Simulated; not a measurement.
# Dy4Sb8Au4, a composed functional: a self-consistent calculation at fixed positions

Program: an electronic-structure code (development build), plane waves with its own PAW datasets. The cell is a known structure type with other elements put in, at an estimated volume. It was generated, and needn't be a real material.

## Input

Lengths are in Å, energies in eV and positions fractional. Keys for the starting density, mixing and convergence are left out.

```yaml
crystal:
  lattice:
    - [0.0, 0.0, 9.645949]
    - [4.747719, 0.0, 0.0]
    - [2.37386, 9.058295, -4.822975]
  atoms:
    - { symbol: Dy, position: [0.711, 0.789, 0.422] }
    - { symbol: Dy, position: [0.289, 0.211, 0.578] }
    - { symbol: Sb, position: [0.577, 0.423, 0.154] }
    - { symbol: Sb, position: [0.423, 0.577, 0.846] }
    - { symbol: Dy, position: [0.29, 0.0, 0.0] }
    - { symbol: Dy, position: [0.71, 0.0, 0.0] }
    - { symbol: Sb, position: [0.651, 0.201, 0.598] }
    - { symbol: Sb, position: [0.053, 0.799, 0.402] }
    - { symbol: Sb, position: [0.349, 0.799, 0.402] }
    - { symbol: Sb, position: [0.947, 0.201, 0.598] }
    - { symbol: Au, position: [0.378, 0.36, 0.28] }
    - { symbol: Au, position: [0.098, 0.64, 0.72] }
    - { symbol: Au, position: [0.622, 0.64, 0.72] }
    - { symbol: Au, position: [0.902, 0.36, 0.28] }
    - { symbol: Sb, position: [0.078, 0.422, 0.156] }
    - { symbol: Sb, position: [0.922, 0.578, 0.844] }
kpoints:
  mp_grid: { grid: [2, 4, 2], shift: [0.0, 0.5, 0.0] }
magnetization:
  spin_polarized: false
scf:
  occupations: { method: fermi_dirac }
hamiltonian:
  pseudopotentials: { kind: paw }
  xc: { exchange: r2scan, correlation: pbe }
basis:
  ecutwfc: 500
```

## Result

- Free energy: -147089.8988 eV per cell, -9193.1187 eV per atom (its zero depends on the PAW datasets)
- Energy extrapolated to zero smearing: -147089.1765 eV per cell
- Valence electrons: 276
- k-points at the start of the run: 8 (the crystal's symmetry wasn't imposed)
- Spin: not polarised

Electrons near each atom are the smooth valence density's integral over a sphere (radii in Å: Dy 1.40, Sb 1.40, Au 1.40). The spheres may overlap, only waves up to 11 Å⁻¹ are summed, and the values aren't ionic charges.

| Atom | Electrons |
|---|---|
| Dy 1 | 17.82 |
| Dy 2 | 17.82 |
| Sb 3 | 13.21 |
| Sb 4 | 13.21 |
| Dy 5 | 17.70 |
| Dy 6 | 17.70 |
| Sb 7 | 13.21 |
| Sb 8 | 13.21 |
| Sb 9 | 13.21 |
| Sb 10 | 13.21 |
| Au 11 | 18.00 |
| Au 12 | 18.00 |
| Au 13 | 18.00 |
| Au 14 | 18.00 |
| Sb 15 | 13.21 |
| Sb 16 | 13.21 |

Long-wave Fourier components of the smooth valence density, as its integral over the cell times exp(-iG·r), in electrons:

| h k l | d, Å | Re | Im |
|---|---|---|---|
| 0 0 1 | 9.058 | -23.3 | 0.00 |
| 1 0 -1 | 8.514 | -4.83 | 0.00 |
| 1 0 0 | 8.514 | -4.85 | 0.00 |
| 1 0 -2 | 5.119 | -13.9 | 0.00 |
| 1 0 1 | 5.119 | -13.9 | 0.00 |
| 2 0 -1 | 4.823 | -23.5 | 0.00 |
| 0 1 1 | 4.593 | -26.8 | 0.00 |
| 0 1 0 | 4.593 | -26.7 | 0.00 |
| 0 0 2 | 4.529 | -9.00 | 0.00 |
| 1 1 0 | 4.260 | -15.9 | 0.00 |
| 1 -1 -1 | 4.260 | -15.9 | 0.00 |
| 2 0 -2 | 4.257 | -7.26 | 0.00 |
| 2 0 0 | 4.257 | -7.26 | 0.00 |
| 1 -1 -2 | 3.855 | -1.18 | 0.00 |

This state isn't known to be the ground state.
